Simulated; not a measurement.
# Cl2Co2, r2SCAN0: a self-consistent calculation at fixed positions

Program: an electronic-structure code (development build), plane waves with its own PAW datasets. The cell is a known structure type with other elements put in, then strained and with its atoms displaced. It was generated, and needn't be a real material.

## Input

Lengths are in Å, energies in eV and positions fractional. Keys for the starting density, mixing and convergence are left out.

```yaml
crystal:
  lattice:
    - [1.865809, 3.292175, 0.022225]
    - [-1.857642, 3.28746, -0.071608]
    - [0.127144, -0.038633, 5.098007]
  atoms:
    - { symbol: Cl, position: [0.358811, 0.340087, 0.241096], spin: 0.0 }
    - { symbol: Cl, position: [0.665236, 0.622152, 0.726211], spin: 0.0 }
    - { symbol: Co, position: [0.01385, 0.999572, 0.97265], spin: 3.0 }
    - { symbol: Co, position: [0.995398, 0.983809, 0.503494], spin: -3.0 }
kpoints:
  mp_grid: { grid: [6, 6, 4], shift: [0, 0, 0] }
magnetization:
  spin_polarized: true
scf:
  occupations: { method: fermi_dirac, width: 0.1475 }
hamiltonian:
  pseudopotentials: { kind: paw }
  xc: r2scan0
basis:
  ecutwfc: 500
```

## Result

- Free energy: -12427.6530 eV per cell, -3106.9133 eV per atom (its zero depends on the PAW datasets)
- Energy extrapolated to zero smearing: -12427.6530 eV per cell
- Valence electrons: 48
- k-points at the start of the run: 76
- Spin: collinear
- Total spin moment of the cell: about 0.0 μB

Electrons near each atom are the smooth valence density's integral over a sphere (radii in Å: Cl 1.28, Co 1.39). The spheres may overlap, only waves up to 11 Å⁻¹ are summed, and the values aren't ionic charges. The spin moments are the program's own, from other spheres that don't overlap.

| Atom | Electrons | Spin moment, μB |
|---|---|---|
| Cl 1 | 6.36 | 0.00 |
| Cl 2 | 6.42 | 0.00 |
| Co 3 | 16.40 | 1.89 |
| Co 4 | 16.51 | -1.87 |

Long-wave Fourier components of the smooth valence density, as its integral over the cell times exp(-iG·r), in electrons:

| h k l | d, Å | Re | Im |
|---|---|---|---|
| 0 0 1 | 5.093 | -0.73 | 2.87 |
| 1 1 0 | 3.289 | 24.1 | 0.52 |
| 1 0 0 | 3.242 | 21.8 | -0.42 |
| 0 1 0 | 3.234 | 21.3 | 0.78 |
| 0 1 -1 | 2.795 | 4.95 | -3.52 |
| 1 1 -1 | 2.783 | -6.15 | -4.63 |
| 1 0 1 | 2.781 | -4.97 | 0.84 |
| 1 1 1 | 2.744 | 5.87 | 0.63 |
| 1 0 -1 | 2.691 | 4.50 | -4.60 |
| 0 1 1 | 2.669 | -4.34 | 0.20 |
| 0 0 2 | 2.546 | 17.3 | 2.31 |
| 0 1 -2 | 2.052 | 20.8 | -2.02 |
| 1 0 2 | 2.039 | 21.3 | 2.61 |
| 1 1 -2 | 2.029 | 19.7 | -2.55 |

This state isn't known to be the ground state.
